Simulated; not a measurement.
# Pd4Se8, r2SCAN: a self-consistent calculation at fixed positions

Program: an electronic-structure code (development build), plane waves with its own PAW datasets. The cell is a crystal's, with a point defect. It was generated, and needn't be a real material.

## Input

Lengths are in Å, energies in eV and positions fractional. Keys for the starting density, mixing and convergence are left out.

```yaml
crystal:
  lattice:
    - [5.838551, 0.077434, -0.056194]
    - [0.078517, 5.791474, 0.154821]
    - [-0.075352, 0.204738, 7.78739]
  atoms:
    - { symbol: Pd, position: [0.015139, 0.989144, 0.99401] }
    - { symbol: Pd, position: [0.50332, 0.009003, 0.507894] }
    - { symbol: Se, position: [0.494172, 0.517054, 0.011426] }
    - { symbol: Pd, position: [0.003532, 0.508888, 0.500424] }
    - { symbol: Pd, position: [0.379018, 0.379878, 0.408128] }
    - { symbol: Se, position: [0.113545, 0.618365, 0.92356] }
    - { symbol: Se, position: [0.919315, 0.107983, 0.593092] }
    - { symbol: Se, position: [0.616778, 0.867821, 0.100557] }
    - { symbol: Se, position: [0.592795, 0.616893, 0.59791] }
    - { symbol: Se, position: [0.888778, 0.364785, 0.076106] }
    - { symbol: Se, position: [0.123666, 0.87396, 0.406517] }
    - { symbol: Se, position: [0.37729, 0.102961, 0.90536] }
kpoints:
  mp_grid: { grid: [3, 3, 3], shift: [0.5, 0.0, 0.5] }
magnetization:
  spin_polarized: false
scf:
  occupations: { method: fermi_dirac }
  lower_state_search: "off"
hamiltonian:
  pseudopotentials: { kind: paw }
  xc: r2scan
basis:
  ecutwfc: 500
```

## Result

- Free energy: -71766.6517 eV per cell, -5980.5543 eV per atom (its zero depends on the PAW datasets)
- Energy extrapolated to zero smearing: -71766.6113 eV per cell
- Valence electrons: 200
- k-points at the start of the run: 14
- Spin: not polarised

Electrons near each atom are the smooth valence density's integral over a sphere (radii in Å: Pd 1.40, Se 1.40). The spheres may overlap, only waves up to 11 Å⁻¹ are summed, and the values aren't ionic charges.

| Atom | Electrons |
|---|---|
| Pd 1 | 17.56 |
| Pd 2 | 17.46 |
| Se 3 | 15.22 |
| Pd 4 | 17.45 |
| Pd 5 | 17.39 |
| Se 6 | 15.31 |
| Se 7 | 15.05 |
| Se 8 | 15.10 |
| Se 9 | 15.05 |
| Se 10 | 15.22 |
| Se 11 | 15.17 |
| Se 12 | 15.09 |

Long-wave Fourier components of the smooth valence density, as the integral over the cell of the density times exp(-iG·r), in electrons:

| h k l | d, Å | Re | Im |
|---|---|---|---|
| 0 0 1 | 7.778 | -2.21 | -0.49 |
| 1 0 0 | 5.836 | 1.71 | -8.75 |
| 0 1 0 | 5.784 | 1.68 | 3.28 |
| 0 1 1 | 4.765 | 2.68 | 6.21 |
| 1 0 -1 | 4.715 | 4.23 | 0.62 |
| 1 0 1 | 4.623 | 3.95 | 4.21 |
| 0 1 -1 | 4.527 | 1.08 | -0.01 |
| 1 1 0 | 4.166 | 0.90 | -2.28 |
| 1 -1 0 | 4.053 | 2.49 | 1.27 |
| 0 0 2 | 3.889 | 95.3 | -1.64 |
| 1 1 1 | 3.709 | 11.9 | -5.54 |
| 1 -1 -1 | 3.672 | 2.86 | 0.64 |
| 1 1 -1 | 3.636 | 3.54 | -5.57 |
| 1 -1 1 | 3.520 | 4.99 | 0.82 |

This state isn't known to be the ground state.
